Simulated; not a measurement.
# Cs2, r2SCAN: a self-consistent calculation at fixed positions

Program: an electronic-structure code (development build), plane waves with its own PAW datasets. The system is an isolated atom, molecule or cluster in a periodic box.

## Input

Lengths are in Å, energies in eV and positions fractional. Keys for the starting density, mixing and convergence are left out.

```yaml
crystal:
  lattice:
    - [12.722492, 0.0, 0.0]
    - [0.0, 12.841193, 0.0]
    - [0.0, 0.0, 14.550307]
  atoms:
    - { symbol: Cs, position: [0.706416, 0.884643, 0.507364] }
    - { symbol: Cs, position: [0.546151, 0.060649, 0.846246] }
kpoints:
  mp_grid: { grid: [1, 1, 1], shift: [0.0, 0.0, 0.0] }
magnetization:
  spin_polarized: false
scf:
  occupations: { method: gaussian, width: 0.0935 }
  lower_state_search: "off"
hamiltonian:
  pseudopotentials: { kind: paw }
  xc: r2scan
basis:
  ecutwfc: 500
```

## Result

- Free energy: -11370.7354 eV per cell, -5685.3677 eV per atom (its zero depends on the PAW datasets)
- Energy extrapolated to zero smearing: -11370.7354 eV per cell
- Valence electrons: 18
- k-points at the start of the run: 1
- Spin: not polarised

Electrons near each atom are the smooth valence density's integral over a sphere (radii in Å: Cs 1.40). The spheres may overlap, only waves up to 11 Å⁻¹ are summed, and the values aren't ionic charges.

| Atom | Electrons |
|---|---|
| Cs 1 | 6.65 |
| Cs 2 | 6.65 |

Long-wave Fourier components of the smooth valence density, as its integral over the cell times exp(-iG·r), in electrons:

| h k l | d, Å | Re | Im |
|---|---|---|---|
| 0 0 1 | 14.550 | -3.70 | 7.46 |
| 0 1 0 | 12.841 | 13.9 | 2.41 |
| 1 0 0 | 12.723 | -10.2 | 10.3 |
| 0 1 1 | 9.628 | 0.23 | -0.31 |
| 0 1 -1 | 9.628 | -3.83 | -12.9 |
| 1 0 1 | 9.578 | -4.29 | -12.4 |
| 1 0 -1 | 9.578 | 0.34 | 0.11 |
| 1 1 0 | 9.038 | -12.4 | 8.86 |
| 1 -1 0 | 9.038 | -4.36 | 6.30 |
| 1 1 1 | 7.677 | -1.04 | -6.35 |
| 1 1 -1 | 7.677 | 6.77 | 3.60 |
| 1 -1 1 | 7.677 | -6.97 | -12.6 |
| 1 -1 -1 | 7.677 | -7.09 | -1.04 |
| 0 0 2 | 7.275 | 4.31 | 5.66 |

This state isn't known to be the ground state.
